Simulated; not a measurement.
# Re2O4, r2SCAN: a self-consistent calculation at fixed positions

Program: an electronic-structure code (development build), plane waves with its own PAW datasets. The cell is a known structure type with other elements put in, at an estimated volume. It was generated, and needn't be a real material.

## Input

Lengths are in Å, energies in eV and positions fractional. Keys for the starting density, mixing and convergence are left out.

```yaml
crystal:
  lattice:
    - [4.6404252, 0.0, 0.0]
    - [0.0, 4.6404252, 0.0]
    - [0.0, 0.0, 3.05039129]
  atoms:
    - { symbol: Re, position: [0.0, 0.0, 0.0], spin: 3.0 }
    - { symbol: Re, position: [0.5, 0.5, 0.5], spin: 3.0 }
    - { symbol: O, position: [0.304, 0.304, 0.0] }
    - { symbol: O, position: [0.696, 0.696, 0.0] }
    - { symbol: O, position: [0.804, 0.196, 0.5] }
    - { symbol: O, position: [0.196, 0.804, 0.5] }
kpoints:
  mp_grid: { grid: [4, 4, 6], shift: [0.5, 0.5, 0.0] }
magnetization:
  spin_polarized: true
scf:
  occupations: { method: fermi_dirac }
hamiltonian:
  pseudopotentials: { kind: paw }
  xc: r2scan
basis:
  ecutwfc: 500
```

## Result

- Free energy: -24034.2536 eV per cell, -4005.7089 eV per atom (its zero depends on the PAW datasets)
- Energy extrapolated to zero smearing: -24034.2266 eV per cell
- Valence electrons: 54
- k-points at the start of the run: 48 (the crystal's symmetry wasn't imposed)
- Spin: collinear
- Total spin moment of the cell: about 0.0 μB

Electrons near each atom are the smooth valence density's integral over a sphere (radii in Å: Re 1.40, O 0.95). The spheres may overlap, only waves up to 11 Å⁻¹ are summed, and the values aren't ionic charges. The spin moments are the program's own, from other spheres that don't overlap.

| Atom | Electrons | Spin moment, μB |
|---|---|---|
| Re 1 | 14.19 | -1.17 |
| Re 2 | 14.19 | 1.17 |
| O 3 | 5.87 | 0.07 |
| O 4 | 5.87 | 0.07 |
| O 5 | 5.87 | -0.07 |
| O 6 | 5.87 | -0.07 |

Long-wave Fourier components of the smooth valence density, as its integral over the cell times exp(-iG·r), in electrons:

| h k l | d, Å | Re | Im |
|---|---|---|---|
| 1 1 0 | 3.281 | 19.6 | 0.00 |
| 1 -1 0 | 3.281 | 19.6 | 0.00 |
| 0 1 1 | 2.549 | 8.23 | 0.00 |
| 0 1 -1 | 2.549 | 8.23 | 0.00 |
| 1 0 1 | 2.549 | 8.23 | 0.00 |
| 1 0 -1 | 2.549 | 8.23 | 0.00 |
| 0 2 0 | 2.320 | 0.65 | 0.00 |
| 2 0 0 | 2.320 | 0.65 | 0.00 |
| 1 1 1 | 2.234 | -12.4 | 0.00 |
| 1 1 -1 | 2.234 | -12.4 | 0.00 |
| 1 -1 1 | 2.234 | 12.4 | 0.00 |
| 1 -1 -1 | 2.234 | 12.4 | 0.00 |
| 1 2 0 | 2.075 | 7.60 | 0.00 |
| 1 -2 0 | 2.075 | -7.60 | 0.00 |

This state isn't known to be the ground state.
